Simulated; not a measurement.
# O8Lu2V2, r2SCAN: a self-consistent calculation at fixed positions

Program: an electronic-structure code (development build), plane waves with its own PAW datasets. The cell matches entry 1527817 of the Crystallography Open Database, at 1.000 times its volume per atom.

## Input

Lengths are in Å, energies in eV and positions fractional. Keys for the starting density, mixing and convergence are left out.

```yaml
crystal:
  lattice:
    - [-3.505, 3.505, 3.095]
    - [3.505, -3.505, 3.095]
    - [3.505, 3.505, -3.095]
  atoms:
    - { symbol: O, position: [0.54, 0.35, 0.19] }
    - { symbol: O, position: [0.1, 0.41, 0.31] }
    - { symbol: O, position: [0.16, 0.35, 0.81] }
    - { symbol: O, position: [0.1, 0.79, 0.69] }
    - { symbol: O, position: [0.21, 0.9, 0.31] }
    - { symbol: O, position: [0.65, 0.46, 0.81] }
    - { symbol: O, position: [0.59, 0.9, 0.69] }
    - { symbol: O, position: [0.65, 0.84, 0.19] }
    - { symbol: Lu, position: [0.0, 0.0, 0.0] }
    - { symbol: Lu, position: [0.75, 0.25, 0.5] }
    - { symbol: V, position: [0.5, 0.5, 0.0] }
    - { symbol: V, position: [0.25, 0.75, 0.5] }
kpoints:
  mp_grid: { grid: [4, 4, 4], shift: [0.5, 0.5, 0.5] }
magnetization:
  spin_polarized: false
scf:
  occupations: { method: fermi_dirac }
  lower_state_search: "off"
hamiltonian:
  pseudopotentials: { kind: paw }
  xc: r2scan
total_charge: -2
basis:
  ecutwfc: 500
```

## Result

- Free energy: -39861.2436 eV per cell, -3321.7703 eV per atom (its zero depends on the PAW datasets)
- Energy extrapolated to zero smearing: -39861.1113 eV per cell
- Valence electrons: 126
- k-points at the start of the run: 11
- Spin: not polarised

Electrons near each atom are the smooth valence density's integral over a sphere (radii in Å: O 0.95, Lu 1.40, V 1.40). The spheres may overlap, only waves up to 11 Å⁻¹ are summed, and the values aren't ionic charges.

| Atom | Electrons |
|---|---|
| O 1 | 5.92 |
| O 2 | 5.92 |
| O 3 | 5.92 |
| O 4 | 5.92 |
| O 5 | 5.92 |
| O 6 | 5.92 |
| O 7 | 5.92 |
| O 8 | 5.92 |
| Lu 9 | 23.00 |
| Lu 10 | 23.00 |
| V 11 | 16.50 |
| V 12 | 16.50 |

Long-wave Fourier components of the smooth valence density, as its integral over the cell times exp(-iG·r), in electrons:

| h k l | d, Å | Re | Im |
|---|---|---|---|
| 0 1 0 | 4.640 | 7.16 | -7.16 |
| 0 1 -1 | 4.640 | 7.16 | 7.16 |
| 1 0 0 | 4.640 | 7.16 | 7.16 |
| 1 0 -1 | 4.640 | 7.16 | -7.16 |
| 1 -1 1 | 3.505 | 60.6 | 0.00 |
| 1 -1 -1 | 3.505 | 60.6 | 0.00 |
| 0 1 1 | 2.797 | 2.74 | 2.74 |
| 0 1 -2 | 2.797 | 2.74 | -2.74 |
| 1 0 1 | 2.797 | 2.74 | -2.74 |
| 1 0 -2 | 2.797 | 2.74 | 2.74 |
| 1 -2 0 | 2.797 | 2.74 | -2.74 |
| 1 -2 1 | 2.797 | 2.74 | 2.74 |
| 2 -1 0 | 2.797 | 2.74 | -2.74 |
| 2 -1 -1 | 2.797 | 2.74 | 2.74 |

This state isn't known to be the ground state.
